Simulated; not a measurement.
# Ag6K2Se4, LDA: a self-consistent calculation at fixed positions

Program: an electronic-structure code (development build), plane waves with its own PAW datasets. The cell is a slab in vacuum. It was generated, and needn't be a real material.

## Input

Lengths are in Å, energies in eV and positions fractional. Keys for the starting density, mixing and convergence are left out.

```yaml
crystal:
  lattice:
    - [4.362684, 0.0, 0.0]
    - [-2.080806, 14.534226, 0.0]
    - [0.0, 0.0, 16.291984]
  atoms:
    - { symbol: Ag, position: [0.835031, 0.279504, 0.166034] }
    - { symbol: Ag, position: [0.362598, 0.344523, 0.05604] }
    - { symbol: K, position: [0.142118, 0.902647, 0.024912] }
    - { symbol: K, position: [0.057017, 0.69509, 0.201343] }
    - { symbol: Ag, position: [0.731461, 0.074078, 0.160805] }
    - { symbol: Ag, position: [0.47321, 0.529668, 0.069748] }
    - { symbol: Se, position: [0.570048, 0.712376, 0.045402] }
    - { symbol: Se, position: [0.635641, 0.899518, 0.179883] }
    - { symbol: Se, position: [0.294738, 0.144368, 0.089584] }
    - { symbol: Se, position: [0.90792, 0.453446, 0.149484] }
    - { symbol: Ag, position: [0.278408, 0.177439, 0.250646] }
    - { symbol: Ag, position: [0.206399, 0.955583, 0.25277] }
kpoints:
  mp_grid: { grid: [4, 2, 1], shift: [0.5, 0.5, 0.0] }
magnetization:
  spin_polarized: false
scf:
  occupations: { method: gaussian, width: 0.0101 }
  lower_state_search: "off"
hamiltonian:
  pseudopotentials: { kind: paw }
  xc: lda
basis:
  ecutwfc: 420
```

## Result

- Free energy: -69271.8975 eV per cell, -5772.6581 eV per atom (its zero depends on the PAW datasets)
- Energy extrapolated to zero smearing: -69271.8975 eV per cell
- Valence electrons: 196
- k-points at the start of the run: 4
- Spin: not polarised

Electrons near each atom are the smooth valence density's integral over a sphere (radii in Å: Ag 1.40, K 1.40, Se 1.40). The spheres may overlap, only waves up to 11 Å⁻¹ are summed, and the values aren't ionic charges.

| Atom | Electrons |
|---|---|
| Ag 1 | 17.97 |
| Ag 2 | 17.88 |
| K 3 | 7.80 |
| K 4 | 7.80 |
| Ag 5 | 18.07 |
| Ag 6 | 17.95 |
| Se 7 | 14.81 |
| Se 8 | 15.00 |
| Se 9 | 14.88 |
| Se 10 | 14.85 |
| Ag 11 | 17.89 |
| Ag 12 | 17.98 |

Long-wave Fourier components of the smooth valence density, as its integral over the cell times exp(-iG·r), in electrons:

| h k l | d, Å | Re | Im |
|---|---|---|---|
| 0 0 1 | 16.292 | 109 | -133 |
| 0 1 0 | 14.534 | 18.3 | -29.4 |
| 0 1 1 | 10.846 | -39.4 | -39.3 |
| 0 1 -1 | 10.846 | 14.8 | 15.4 |
| 0 0 2 | 8.146 | -21.0 | -111 |
| 0 2 0 | 7.267 | 4.65 | 1.12 |
| 0 1 2 | 7.106 | -65.7 | 21.4 |
| 0 1 -2 | 7.106 | -19.1 | 8.76 |
| 0 2 1 | 6.637 | -1.75 | -4.08 |
| 0 2 -1 | 6.637 | 1.32 | 9.47 |
| 0 0 3 | 5.431 | -38.5 | -24.0 |
| 0 2 2 | 5.423 | -7.30 | -2.41 |
| 0 2 -2 | 5.423 | -6.95 | 7.76 |
| 0 1 3 | 5.087 | -19.2 | 63.2 |

This state isn't known to be the ground state.
